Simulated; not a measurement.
# WSr2O6Co, PBE: a self-consistent calculation at fixed positions

Program: an electronic-structure code (development build), plane waves with its own PAW datasets. The cell matches entry 1541622 of the Crystallography Open Database, at 0.980 times its volume per atom.

## Input

Lengths are in Å, energies in eV and positions fractional. Keys for the starting density, mixing and convergence are left out.

```yaml
crystal:
  lattice:
    - [0.0, 3.92517, 3.92517]
    - [3.92517, 0.0, 3.92517]
    - [3.92517, 3.92517, 0.0]
  atoms:
    - { symbol: W, position: [0.0, 0.0, 0.0] }
    - { symbol: Sr, position: [0.25, 0.25, 0.25] }
    - { symbol: Sr, position: [0.75, 0.75, 0.75] }
    - { symbol: O, position: [0.75, 0.25, 0.25] }
    - { symbol: O, position: [0.25, 0.75, 0.25] }
    - { symbol: O, position: [0.25, 0.75, 0.75] }
    - { symbol: O, position: [0.75, 0.25, 0.75] }
    - { symbol: O, position: [0.25, 0.25, 0.75] }
    - { symbol: O, position: [0.75, 0.75, 0.25] }
    - { symbol: Co, position: [0.5, 0.5, 0.5] }
kpoints:
  mp_grid: { grid: [4, 4, 4], shift: [0.0, 0.0, 0.0] }
magnetization:
  spin_polarized: false
scf:
  occupations: { method: fermi_dirac }
  lower_state_search: "off"
hamiltonian:
  pseudopotentials: { kind: paw }
  xc: pbe
basis:
  ecutwfc: 420
```

## Result

- Free energy: -26011.7364 eV per cell, -2601.1736 eV per atom (its zero depends on the PAW datasets)
- Energy extrapolated to zero smearing: -26011.6730 eV per cell
- Valence electrons: 87
- k-points at the start of the run: 8
- Spin: not polarised

Electrons near each atom are the smooth valence density's integral over a sphere (radii in Å: W 1.40, Sr 1.40, O 0.95, Co 1.39). The spheres may overlap, only waves up to 11 Å⁻¹ are summed, and the values aren't ionic charges.

| Atom | Electrons |
|---|---|
| W 1 | 13.22 |
| Sr 2 | 8.04 |
| Sr 3 | 8.04 |
| O 4 | 5.73 |
| O 5 | 5.73 |
| O 6 | 5.73 |
| O 7 | 5.73 |
| O 8 | 5.73 |
| O 9 | 5.73 |
| Co 10 | 17.42 |

Long-wave Fourier components of the smooth valence density, as its integral over the cell times exp(-iG·r), in electrons:

| h k l | d, Å | Re | Im |
|---|---|---|---|
| 0 1 0 | 4.532 | -4.56 | 0.00 |
| 1 0 0 | 4.532 | -4.56 | 0.00 |
| 0 0 1 | 4.532 | -4.56 | 0.00 |
| 1 1 1 | 4.532 | -4.56 | 0.00 |
| 1 1 0 | 3.925 | 21.2 | 0.00 |
| 0 1 1 | 3.925 | 21.2 | 0.00 |
| 1 0 1 | 3.925 | 21.2 | 0.00 |
| 1 -1 0 | 2.776 | 18.4 | 0.00 |
| 0 1 -1 | 2.776 | 18.4 | 0.00 |
| 1 0 -1 | 2.776 | 18.4 | 0.00 |
| 1 2 1 | 2.776 | 18.4 | 0.00 |
| 2 1 1 | 2.776 | 18.4 | 0.00 |
| 1 1 2 | 2.776 | 18.4 | 0.00 |
| 1 -1 1 | 2.367 | -5.67 | 0.00 |

This state isn't known to be the ground state.
